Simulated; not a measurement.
# Rb2Br6TiMn, r2SCAN: a self-consistent calculation at fixed positions

Program: an electronic-structure code (development build), plane waves with its own PAW datasets. The cell is a crystal's, with a point defect. It was generated, and needn't be a real material.

## Input

Lengths are in Å, energies in eV and positions fractional. Keys for the starting density, mixing and convergence are left out.

```yaml
crystal:
  lattice:
    - [3.818652, 6.596787, -0.016794]
    - [-3.692569, 6.523993, 0.004057]
    - [-0.018283, -0.006448, 6.554715]
  atoms:
    - { symbol: Rb, position: [0.327773, 0.324154, 0.770543] }
    - { symbol: Rb, position: [0.665, 0.678553, 0.244539] }
    - { symbol: Br, position: [0.157167, 0.156004, 0.239648] }
    - { symbol: Br, position: [0.850341, 0.325987, 0.75067] }
    - { symbol: Br, position: [0.67573, 0.149885, 0.256742] }
    - { symbol: Br, position: [0.846198, 0.817696, 0.753217] }
    - { symbol: Br, position: [0.155658, 0.670846, 0.25503] }
    - { symbol: Br, position: [0.354034, 0.83198, 0.739451] }
    - { symbol: Ti, position: [0.984844, 0.021261, 0.977406] }
    - { symbol: Mn, position: [0.000699, 0.999396, 0.511846] }
kpoints:
  mp_grid: { grid: [3, 3, 3], shift: [0.5, 0.5, 0.0] }
magnetization:
  spin_polarized: false
scf:
  occupations: { method: fermi_dirac }
  lower_state_search: "off"
hamiltonian:
  pseudopotentials: { kind: paw }
  xc: r2scan
basis:
  ecutwfc: 500
```

## Result

- Free energy: -29733.4278 eV per cell, -2973.3428 eV per atom (its zero depends on the PAW datasets)
- Energy extrapolated to zero smearing: -29733.3020 eV per cell
- Valence electrons: 87
- k-points at the start of the run: 14
- Spin: not polarised

Electrons near each atom are the smooth valence density's integral over a sphere (radii in Å: Rb 1.40, Br 1.40, Ti 1.40, Mn 1.40). The spheres may overlap, only waves up to 11 Å⁻¹ are summed, and the values aren't ionic charges.

| Atom | Electrons |
|---|---|
| Rb 1 | 7.43 |
| Rb 2 | 7.43 |
| Br 3 | 6.12 |
| Br 4 | 6.17 |
| Br 5 | 6.11 |
| Br 6 | 6.11 |
| Br 7 | 6.10 |
| Br 8 | 6.09 |
| Ti 9 | 10.60 |
| Mn 10 | 14.04 |

Long-wave Fourier components of the smooth valence density, as its integral over the cell times exp(-iG·r), in electrons:

| h k l | d, Å | Re | Im |
|---|---|---|---|
| 1 0 0 | 6.573 | 24.0 | 1.08 |
| 1 1 0 | 6.559 | 20.9 | -1.10 |
| 0 0 1 | 6.555 | -2.42 | 2.40 |
| 0 1 0 | 6.464 | 24.1 | -0.42 |
| 1 0 -1 | 4.655 | -6.16 | -1.54 |
| 1 1 -1 | 4.641 | -3.28 | -1.25 |
| 1 1 1 | 4.632 | -5.58 | 0.99 |
| 1 0 1 | 4.628 | -0.71 | 2.43 |
| 0 1 1 | 4.611 | -0.82 | -1.06 |
| 0 1 -1 | 4.594 | -6.97 | -3.41 |
| 2 1 0 | 3.811 | 22.6 | 1.17 |
| 1 -1 0 | 3.755 | 22.2 | 2.91 |
| 1 2 0 | 3.748 | 22.1 | -2.49 |
| 2 1 -1 | 3.301 | -0.92 | -1.47 |

This state isn't known to be the ground state.
